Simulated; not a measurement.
# PuO2, PBE: a self-consistent calculation at fixed positions

Program: an electronic-structure code (development build), plane waves with its own PAW datasets. The cell is a known structure type with other elements put in, at an estimated volume. It was generated, and needn't be a real material.

## Input

Lengths are in Å, energies in eV and positions fractional. Keys for the starting density, mixing and convergence are left out.

```yaml
crystal:
  lattice:
    - [0.0, 2.74625759, 2.74625759]
    - [2.74625759, 0.0, 2.74625759]
    - [2.74625759, 2.74625759, 0.0]
  atoms:
    - { symbol: Pu, position: [0.0, 0.0, 0.0], spin: 4.0 }
    - { symbol: O, position: [0.25, 0.25, 0.25] }
    - { symbol: O, position: [0.75, 0.75, 0.75] }
kpoints:
  mp_grid: { grid: [6, 6, 6], shift: [0.0, 0.0, 0.0] }
magnetization:
  spin_polarized: true
scf:
  occupations: { method: fermi_dirac }
hamiltonian:
  pseudopotentials: { kind: paw }
  xc: pbe
basis:
  ecutwfc: 420
```

## Result

- Free energy: -16211.1286 eV per cell, -5403.7095 eV per atom (its zero depends on the PAW datasets)
- Energy extrapolated to zero smearing: -16211.0727 eV per cell
- Valence electrons: 28
- k-points at the start of the run: 16
- Spin: collinear
- Total spin moment of the cell: about 4.0 μB

Electrons near each atom are the smooth valence density's integral over a sphere (radii in Å: Pu 1.40, O 0.95). The spheres may overlap, only waves up to 11 Å⁻¹ are summed, and the values aren't ionic charges. The spin moments are the program's own, from other spheres that don't overlap.

| Atom | Electrons | Spin moment, μB |
|---|---|---|
| Pu 1 | 13.22 | 3.82 |
| O 2 | 5.67 | -0.14 |
| O 3 | 5.67 | -0.14 |

Long-wave Fourier components of the smooth valence density, as the integral over the cell of the density times exp(-iG·r), in electrons:

| h k l | d, Å | Re | Im |
|---|---|---|---|
| 0 0 1 | 3.171 | 7.95 | 0.00 |
| 0 1 0 | 3.171 | 7.95 | 0.00 |
| 1 0 0 | 3.171 | 7.95 | 0.00 |
| 1 1 1 | 3.171 | 7.95 | 0.00 |
| 0 1 1 | 2.746 | -1.97 | 0.00 |
| 1 0 1 | 2.746 | -1.97 | 0.00 |
| 1 1 0 | 2.746 | -1.97 | 0.00 |
| 0 1 -1 | 1.942 | 8.97 | 0.00 |
| 1 0 -1 | 1.942 | 8.97 | 0.00 |
| 1 1 2 | 1.942 | 8.97 | 0.00 |
| 1 2 1 | 1.942 | 8.97 | 0.00 |
| 1 -1 0 | 1.942 | 8.97 | 0.00 |
| 2 1 1 | 1.942 | 8.97 | 0.00 |
| 0 1 2 | 1.656 | 1.82 | 0.00 |

This state isn't known to be the ground state. An open f shell has many self-consistent states, and a run often ends in a higher one.
